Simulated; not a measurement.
# Hg2Se, a composed functional: a self-consistent calculation at fixed positions

Program: an electronic-structure code (development build), plane waves with its own PAW datasets. The cell is a crystal's, with a point defect. It was generated, and needn't be a real material.

## Input

Lengths are in Å, energies in eV and positions fractional. Keys for the starting density, mixing and convergence are left out.

```yaml
crystal:
  lattice:
    - [-3.069844, 0.012577, 3.200015]
    - [2.951732, 0.043132, 3.081902]
    - [0.030555, 6.054618, 0.055708]
  atoms:
    - { symbol: Hg, position: [0.997006, 0.984631, 0.998461] }
    - { symbol: Hg, position: [0.492876, 0.503925, 0.495423] }
    - { symbol: Se, position: [0.509881, 0.985551, 0.742827] }
kpoints:
  mp_grid: { grid: [4, 4, 3], shift: [0.0, 0.5, 0.0] }
magnetization:
  spin_polarized: false
scf:
  occupations: { method: fermi_dirac }
  lower_state_search: "off"
hamiltonian:
  pseudopotentials: { kind: paw }
  xc: { exchange: { rpbe: 0.83, slater: 0.17 }, correlation: pbe }
basis:
  ecutwfc: 420
```

## Result

- Free energy: -32972.1027 eV per cell, -10990.7009 eV per atom (its zero depends on the PAW datasets)
- Energy extrapolated to zero smearing: -32972.0773 eV per cell
- Valence electrons: 56
- k-points at the start of the run: 24
- Spin: not polarised

Electrons near each atom are the smooth valence density's integral over a sphere (radii in Å: Hg 1.40, Se 1.40). The spheres may overlap, only waves up to 11 Å⁻¹ are summed, and the values aren't ionic charges.

| Atom | Electrons |
|---|---|
| Hg 1 | 18.50 |
| Hg 2 | 18.53 |
| Se 3 | 14.99 |

Long-wave Fourier components of the smooth valence density, as its integral over the cell times exp(-iG·r), in electrons:

| h k l | d, Å | Re | Im |
|---|---|---|---|
| 0 0 1 | 6.054 | -0.62 | 13.9 |
| 1 0 0 | 4.430 | -13.2 | 0.40 |
| 0 1 0 | 4.263 | 12.9 | 3.07 |
| 1 0 1 | 3.584 | 28.1 | -10.6 |
| 1 0 -1 | 3.567 | 29.6 | 12.3 |
| 0 1 1 | 3.519 | 26.4 | 13.3 |
| 0 1 -1 | 3.453 | 28.2 | -11.3 |
| 1 1 0 | 3.139 | 14.7 | 1.44 |
| 0 0 2 | 3.027 | 14.2 | -0.04 |
| 1 -1 0 | 3.009 | 14.3 | 1.55 |
| 1 1 1 | 2.808 | 0.70 | -9.43 |
| 1 1 -1 | 2.766 | 0.11 | 11.6 |
| 1 -1 -1 | 2.706 | 1.95 | 8.39 |
| 1 -1 1 | 2.683 | -1.04 | -11.8 |

This state isn't known to be the ground state.
